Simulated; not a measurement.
# H2Br2, PBE: a self-consistent calculation at fixed positions

Program: an electronic-structure code (development build), plane waves with its own PAW datasets. The cell is strained, with displaced atoms. It was generated, and needn't be a real material.

## Input

Lengths are in Å, energies in eV and positions fractional. Keys for the starting density, mixing and convergence are left out.

```yaml
crystal:
  lattice:
    - [-2.810665, -0.030773, 3.180948]
    - [-0.008203, -5.851869, 0.049167]
    - [2.537003, -0.022825, 2.937693]
  atoms:
    - { symbol: H, position: [0.936959, 0.837308, 0.107169] }
    - { symbol: H, position: [0.149636, 0.347871, 0.83892] }
    - { symbol: Br, position: [0.782497, 0.008704, 0.228554] }
    - { symbol: Br, position: [0.238962, 0.507147, 0.723636] }
kpoints:
  mp_grid: { grid: [4, 3, 5], shift: [0.0, 0.5, 0.5] }
magnetization:
  spin_polarized: false
scf:
  occupations: { method: fermi_dirac }
  lower_state_search: "off"
hamiltonian:
  pseudopotentials: { kind: paw }
  xc: pbe
basis:
  ecutwfc: 420
```

## Result

- Free energy: -5595.5286 eV per cell, -1398.8822 eV per atom (its zero depends on the PAW datasets)
- Energy extrapolated to zero smearing: -5595.5286 eV per cell
- Valence electrons: 16
- k-points at the start of the run: 31
- Spin: not polarised

Electrons near each atom are the smooth valence density's integral over a sphere (radii in Å: H 0.66, Br 1.40). The spheres may overlap, only waves up to 11 Å⁻¹ are summed, and the values aren't ionic charges.

| Atom | Electrons |
|---|---|
| H 1 | 0.89 |
| H 2 | 1.13 |
| Br 3 | 6.37 |
| Br 4 | 6.53 |

Long-wave Fourier components of the smooth valence density, as its integral over the cell times exp(-iG·r), in electrons:

| h k l | d, Å | Re | Im |
|---|---|---|---|
| 0 1 0 | 5.851 | -0.06 | -0.02 |
| 1 0 0 | 4.206 | 2.33 | -0.37 |
| 0 0 1 | 3.846 | 0.81 | 0.17 |
| 1 1 0 | 3.437 | 0.21 | 7.62 |
| 1 -1 0 | 3.394 | 0.93 | 7.24 |
| 0 1 1 | 3.228 | 1.52 | -6.84 |
| 0 1 -1 | 3.200 | 0.53 | 6.94 |
| 1 0 1 | 3.050 | 6.82 | 0.34 |
| 0 2 0 | 2.926 | 5.20 | 0.61 |
| 1 1 1 | 2.723 | 0.11 | -0.84 |
| 1 -1 1 | 2.686 | -0.16 | -0.74 |
| 1 0 -1 | 2.666 | -4.28 | 0.92 |
| 1 1 -1 | 2.427 | -0.22 | 1.33 |
| 1 -1 -1 | 2.424 | 0.94 | 0.65 |

This state isn't known to be the ground state.
